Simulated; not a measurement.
# NTa, PBE: a self-consistent calculation at fixed positions

Program: an electronic-structure code (development build), plane waves with its own PAW datasets. The system is an isolated atom, molecule or cluster in a periodic box.

## Input

Lengths are in Å, energies in eV and positions fractional. Keys for the starting density, mixing and convergence are left out.

```yaml
crystal:
  lattice:
    - [10.190504, 0.0, 0.0]
    - [0.0, 10.729751, 0.0]
    - [0.0, 0.0, 6.34493]
  atoms:
    - { symbol: "N", position: [0.534883, 0.975444, 0.14517] }
    - { symbol: Ta, position: [0.298195, 0.089999, 0.979873] }
kpoints:
  mp_grid: { grid: [1, 1, 1], shift: [0.0, 0.0, 0.0] }
magnetization:
  spin_polarized: false
scf:
  occupations: { method: fermi_dirac }
  lower_state_search: "off"
hamiltonian:
  pseudopotentials: { kind: paw }
  xc: pbe
basis:
  ecutwfc: 420
```

## Result

- Free energy: -10302.3823 eV per cell, -5151.1911 eV per atom (its zero depends on the PAW datasets)
- Energy extrapolated to zero smearing: -10302.1822 eV per cell
- Valence electrons: 18
- k-points at the start of the run: 1
- Spin: not polarised

Electrons near each atom are the smooth valence density's integral over a sphere (radii in Å: N 1.02, Ta 1.40). The spheres may overlap, only waves up to 11 Å⁻¹ are summed, and the values aren't ionic charges.

| Atom | Electrons |
|---|---|
| N 1 | 4.10 |
| Ta 2 | 10.53 |

Long-wave Fourier components of the smooth valence density, as its integral over the cell times exp(-iG·r), in electrons:

| h k l | d, Å | Re | Im |
|---|---|---|---|
| 0 1 0 | 10.730 | 15.1 | -5.57 |
| 1 0 0 | 10.191 | -8.50 | -10.2 |
| 1 1 0 | 7.389 | -13.3 | -6.82 |
| 1 -1 0 | 7.389 | -1.70 | -8.98 |
| 0 0 1 | 6.345 | 13.3 | -2.45 |
| 0 1 1 | 5.462 | 12.2 | -7.34 |
| 0 1 -1 | 5.462 | 9.89 | -2.33 |
| 1 0 1 | 5.386 | -3.77 | -5.66 |
| 1 0 -1 | 5.386 | -7.55 | -11.8 |
| 0 2 0 | 5.365 | 8.52 | -7.61 |
| 2 0 0 | 5.095 | -3.94 | 3.74 |
| 1 1 1 | 4.814 | -8.80 | -3.27 |
| 1 1 -1 | 4.814 | -10.7 | -8.33 |
| 1 -1 1 | 4.814 | 2.22 | -4.57 |

This state isn't known to be the ground state.
